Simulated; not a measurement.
# K2Br2F8, a composed functional: a self-consistent calculation at fixed positions

Program: an electronic-structure code (development build), plane waves with its own PAW datasets. The cell is a known structure type with other elements put in, at an estimated volume. It was generated, and needn't be a real material.

## Input

Lengths are in Å, energies in eV and positions fractional. Keys for the starting density, mixing and convergence are left out.

```yaml
crystal:
  lattice:
    - [0.0, 6.596703, 0.0]
    - [5.351502, 0.0, 0.0]
    - [2.675751, 3.298352, -5.955009]
  atoms:
    - { symbol: K, position: [0.21714, 0.21714, 0.56572] }
    - { symbol: K, position: [0.78286, 0.78286, 0.43428] }
    - { symbol: Br, position: [0.5, 0.0, 0.0] }
    - { symbol: Br, position: [0.0, 0.5, 0.0] }
    - { symbol: F, position: [0.34482, 0.84482, 0.31036] }
    - { symbol: F, position: [0.65518, 0.15518, 0.68964] }
    - { symbol: F, position: [0.30439, 0.611, 0.778] }
    - { symbol: F, position: [0.91761, 0.611, 0.778] }
    - { symbol: F, position: [0.69561, 0.389, 0.222] }
    - { symbol: F, position: [0.08239, 0.389, 0.222] }
    - { symbol: F, position: [0.7777, 0.0, 0.0] }
    - { symbol: F, position: [0.2223, 0.0, 0.0] }
kpoints:
  mp_grid: { grid: [3, 4, 3], shift: [0.0, 0.0, 0.0] }
magnetization:
  spin_polarized: false
scf:
  occupations: { method: fermi_dirac }
  lower_state_search: "off"
hamiltonian:
  pseudopotentials: { kind: paw }
  xc: { exchange: rpbe, correlation: lda }
basis:
  ecutwfc: 420
```

## Result

- Free energy: -15337.4436 eV per cell, -1278.1203 eV per atom (its zero depends on the PAW datasets)
- Energy extrapolated to zero smearing: -15337.4436 eV per cell
- Valence electrons: 88
- k-points at the start of the run: 14
- Spin: not polarised

Electrons near each atom are the smooth valence density's integral over a sphere (radii in Å: K 1.40, Br 1.40, F 0.96). The spheres may overlap, only waves up to 11 Å⁻¹ are summed, and the values aren't ionic charges.

| Atom | Electrons |
|---|---|
| K 1 | 7.78 |
| K 2 | 7.78 |
| Br 3 | 7.12 |
| Br 4 | 7.15 |
| F 5 | 6.73 |
| F 6 | 6.73 |
| F 7 | 6.74 |
| F 8 | 6.74 |
| F 9 | 6.74 |
| F 10 | 6.74 |
| F 11 | 6.75 |
| F 12 | 6.75 |

Long-wave Fourier components of the smooth valence density, as its integral over the cell times exp(-iG·r), in electrons:

| h k l | d, Å | Re | Im |
|---|---|---|---|
| 0 0 1 | 5.955 | 10.1 | 0.00 |
| 1 0 0 | 5.771 | 4.90 | 0.00 |
| 1 0 1 | 5.771 | 4.90 | 0.00 |
| 0 1 0 | 4.881 | 3.15 | 0.00 |
| 0 1 1 | 4.881 | 3.15 | 0.00 |
| 1 1 1 | 4.156 | -14.2 | 0.00 |
| 1 -1 0 | 4.156 | -14.2 | 0.00 |
| 1 1 0 | 3.408 | -11.5 | 0.00 |
| 1 1 2 | 3.408 | -11.5 | 0.00 |
| 1 -1 1 | 3.408 | -11.5 | 0.00 |
| 1 -1 -1 | 3.408 | -11.5 | 0.00 |
| 1 0 2 | 3.401 | 2.84 | 0.00 |
| 1 0 -1 | 3.401 | 2.84 | 0.00 |
| 2 0 1 | 3.298 | 0.45 | 0.00 |

This state isn't known to be the ground state.
